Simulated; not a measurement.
# GeCdAg, r2SCAN: a self-consistent calculation at fixed positions

Program: an electronic-structure code (development build), plane waves with its own PAW datasets. The cell is a known structure type with other elements put in, at an estimated volume, with no exact symmetry. It was generated, and needn't be a real material.

## Input

Lengths are in Å, energies in eV and positions fractional. Keys for the starting density, mixing and convergence are left out.

```yaml
crystal:
  lattice:
    - [0.01612622, 2.86400667, 2.85775514]
    - [2.88096847, -0.00349856, 2.87737992]
    - [2.87041543, 2.87307742, 0.00705547]
  atoms:
    - { symbol: Ge, position: [0.006489, 0.964316, 0.009574] }
    - { symbol: Cd, position: [0.484854, 0.493323, 0.508014] }
    - { symbol: Ag, position: [0.258456, 0.254889, 0.252288] }
kpoints:
  mp_grid: { grid: [6, 5, 5], shift: [0.5, 0.0, 0.5] }
magnetization:
  spin_polarized: false
scf:
  occupations: { method: fermi_dirac, width: 0.0407 }
  lower_state_search: "off"
hamiltonian:
  pseudopotentials: { kind: paw }
  xc: r2scan
basis:
  ecutwfc: 500
```

## Result

- Free energy: -20172.4766 eV per cell, -6724.1589 eV per atom (its zero depends on the PAW datasets)
- Energy extrapolated to zero smearing: -20172.4738 eV per cell
- Valence electrons: 53
- k-points at the start of the run: 75
- Spin: not polarised

Electrons near each atom are the smooth valence density's integral over a sphere (radii in Å: Ge 1.40, Cd 1.40, Ag 1.40). The spheres may overlap, only waves up to 11 Å⁻¹ are summed, and the values aren't ionic charges.

| Atom | Electrons |
|---|---|
| Ge 1 | 13.37 |
| Cd 2 | 19.20 |
| Ag 3 | 18.87 |

Long-wave Fourier components of the smooth valence density, as its integral over the cell times exp(-iG·r), in electrons:

| h k l | d, Å | Re | Im |
|---|---|---|---|
| 0 1 0 | 3.324 | -4.76 | -11.8 |
| 1 1 1 | 3.318 | -2.78 | 13.4 |
| 0 0 1 | 3.308 | -4.27 | -13.3 |
| 1 0 0 | 3.294 | -4.73 | -15.2 |
| 1 0 1 | 2.870 | 10.3 | 0.46 |
| 0 1 1 | 2.868 | 10.2 | 1.98 |
| 1 1 0 | 2.864 | 10.0 | 4.53 |
| 1 2 1 | 2.036 | 24.7 | 2.62 |
| 0 1 -1 | 2.032 | 24.9 | 2.79 |
| 1 1 2 | 2.031 | 25.2 | -0.14 |
| 1 -1 0 | 2.027 | 24.9 | -1.61 |
| 2 1 1 | 2.023 | 24.9 | 1.03 |
| 1 0 -1 | 2.017 | 24.9 | 1.17 |
| 1 2 2 | 1.734 | -2.34 | -5.32 |

This state isn't known to be the ground state.
